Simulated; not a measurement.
# Ni4Sc2, a composed functional: a self-consistent calculation at fixed positions

Program: an electronic-structure code (development build), plane waves with its own PAW datasets. The cell is strained, with displaced atoms. It was generated, and needn't be a real material.

## Input

Lengths are in Å, energies in eV and positions fractional. Keys for the starting density, mixing and convergence are left out.

```yaml
crystal:
  lattice:
    - [-0.059718, 3.409892, 3.389763]
    - [3.399902, -0.029833, 3.359878]
    - [3.33617, 3.316274, 0.033899]
  atoms:
    - { symbol: Ni, position: [0.662948, 0.624346, 0.641928] }
    - { symbol: Ni, position: [0.107416, 0.635276, 0.659423] }
    - { symbol: Ni, position: [0.67114, 0.628573, 0.062188] }
    - { symbol: Ni, position: [0.66203, 0.139892, 0.599345] }
    - { symbol: Sc, position: [0.983446, 0.027695, 0.982427] }
    - { symbol: Sc, position: [0.24068, 0.248255, 0.24077] }
kpoints:
  mp_grid: { grid: [5, 5, 5], shift: [0.5, 0.0, 0.5] }
magnetization:
  spin_polarized: false
scf:
  occupations: { method: fermi_dirac, width: 0.1048 }
  lower_state_search: "off"
hamiltonian:
  pseudopotentials: { kind: paw }
  xc: { exchange: r2scan, correlation: pbesol }
basis:
  ecutwfc: 500
```

## Result

- Free energy: -27687.9124 eV per cell, -4614.6521 eV per atom (its zero depends on the PAW datasets)
- Energy extrapolated to zero smearing: -27687.8409 eV per cell
- Valence electrons: 94
- k-points at the start of the run: 63
- Spin: not polarised

Electrons near each atom are the smooth valence density's integral over a sphere (radii in Å: Ni 1.38, Sc 1.40). The spheres may overlap, only waves up to 11 Å⁻¹ are summed, and the values aren't ionic charges.

| Atom | Electrons |
|---|---|
| Ni 1 | 18.41 |
| Ni 2 | 18.40 |
| Ni 3 | 18.63 |
| Ni 4 | 18.13 |
| Sc 5 | 9.84 |
| Sc 6 | 9.73 |

Long-wave Fourier components of the smooth valence density, as the integral over the cell of the density times exp(-iG·r), in electrons:

| h k l | d, Å | Re | Im |
|---|---|---|---|
| 1 0 0 | 3.970 | -3.09 | 23.0 |
| 0 1 0 | 3.924 | -14.0 | 12.3 |
| 1 1 1 | 3.879 | -14.2 | -14.7 |
| 0 0 1 | 3.827 | -7.93 | 20.8 |
| 0 1 1 | 3.396 | -11.7 | -1.31 |
| 1 0 1 | 3.376 | -5.98 | 1.40 |
| 1 1 0 | 3.357 | -3.77 | -0.65 |
| 1 -1 0 | 2.439 | 9.61 | -4.86 |
| 2 1 1 | 2.404 | 10.8 | 1.86 |
| 1 2 1 | 2.390 | 10.7 | 4.98 |
| 1 0 -1 | 2.386 | 12.4 | -2.48 |
| 0 1 -1 | 2.358 | 10.9 | 9.28 |
| 1 1 2 | 2.352 | 11.3 | -3.17 |
| 1 -1 -1 | 2.068 | 20.0 | 14.7 |

This state isn't known to be the ground state. Spin polarisation was switched off, and a magnetic state may lie much lower.
